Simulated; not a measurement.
# Rh4O8Mg2, a composed functional +U: a self-consistent calculation at fixed positions

Program: an electronic-structure code (development build), plane waves with its own PAW datasets. The cell matches entry 1539065 of the Crystallography Open Database, at 1.018 times its volume per atom.

## Input

Lengths are in Å, energies in eV and positions fractional. Keys for the starting density, mixing and convergence are left out.

```yaml
crystal:
  lattice:
    - [0.0, 4.291008, 4.291008]
    - [4.291008, 0.0, 4.291008]
    - [4.291008, 4.291008, 0.0]
  atoms:
    - { symbol: Rh, position: [0.625, 0.625, 0.625] }
    - { symbol: Rh, position: [0.125, 0.625, 0.625] }
    - { symbol: Rh, position: [0.625, 0.625, 0.125] }
    - { symbol: Rh, position: [0.625, 0.125, 0.625] }
    - { symbol: O, position: [0.38, 0.38, 0.38] }
    - { symbol: O, position: [0.39, 0.87, 0.87] }
    - { symbol: O, position: [0.38, 0.38, 0.86] }
    - { symbol: O, position: [0.87, 0.39, 0.87] }
    - { symbol: O, position: [0.86, 0.38, 0.38] }
    - { symbol: O, position: [0.87, 0.87, 0.87] }
    - { symbol: O, position: [0.38, 0.86, 0.38] }
    - { symbol: O, position: [0.87, 0.87, 0.39] }
    - { symbol: Mg, position: [0.0, 0.0, 0.0] }
    - { symbol: Mg, position: [0.25, 0.25, 0.25] }
kpoints:
  mp_grid: { grid: [4, 4, 4], shift: [0.0, 0.0, 0.0] }
magnetization:
  spin_polarized: false
scf:
  occupations: { method: fermi_dirac }
  lower_state_search: "off"
hamiltonian:
  pseudopotentials: { kind: paw }
  xc:
    exchange: { pbe: { weight: 1.0, kappa: 1.094, mu: 0.2289 } }
    correlation: lyp
  hubbard:
    projectors: all-electron-ortho-atomic
    sites: [{ species: Rh, l: d, u_eff: 2.75 }]
basis:
  ecutwfc: 420
```

## Result

- Free energy: -34052.1174 eV per cell, -2432.2941 eV per atom (its zero depends on the PAW datasets)
- Energy extrapolated to zero smearing: -34052.1174 eV per cell
- Valence electrons: 136
- k-points at the start of the run: 8
- Spin: not polarised

Electrons near each atom are the smooth valence density's integral over a sphere (radii in Å: Rh 1.40, O 0.95, Mg 1.40). The spheres may overlap, only waves up to 11 Å⁻¹ are summed, and the values aren't ionic charges.

| Atom | Electrons |
|---|---|
| Rh 1 | 16.40 |
| Rh 2 | 16.40 |
| Rh 3 | 16.40 |
| Rh 4 | 16.40 |
| O 5 | 5.71 |
| O 6 | 5.71 |
| O 7 | 5.71 |
| O 8 | 5.71 |
| O 9 | 5.71 |
| O 10 | 5.71 |
| O 11 | 5.71 |
| O 12 | 5.71 |
| Mg 13 | 10.01 |
| Mg 14 | 10.01 |

Eigenvalues of the Hubbard occupation matrices (for one spin):

- Rh 1 4d: 0.39 0.39 0.99 0.99 1.00
- Rh 2 4d: 0.39 0.39 0.99 0.99 1.00
- Rh 3 4d: 0.39 0.39 0.99 0.99 1.00
- Rh 4 4d: 0.39 0.39 0.99 0.99 1.00

Long-wave Fourier components of the smooth valence density, as its integral over the cell times exp(-iG·r), in electrons:

| h k l | d, Å | Re | Im |
|---|---|---|---|
| 0 0 1 | 4.955 | -12.8 | 12.8 |
| 0 1 0 | 4.955 | -12.8 | 12.8 |
| 1 0 0 | 4.955 | -12.8 | 12.8 |
| 1 1 1 | 4.955 | -12.8 | -12.8 |
| 0 1 -1 | 3.034 | 14.4 | 0.00 |
| 1 0 -1 | 3.034 | 14.4 | 0.00 |
| 1 1 2 | 3.034 | 14.4 | 0.00 |
| 1 2 1 | 3.034 | 14.4 | 0.00 |
| 1 -1 0 | 3.034 | 14.4 | 0.00 |
| 2 1 1 | 3.034 | 14.4 | 0.00 |
| 0 1 2 | 2.588 | 19.5 | 19.5 |
| 0 2 1 | 2.588 | 19.5 | 19.5 |
| 1 0 2 | 2.588 | 19.5 | 19.5 |
| 1 1 -1 | 2.588 | 19.5 | -19.5 |

This state isn't known to be the ground state.
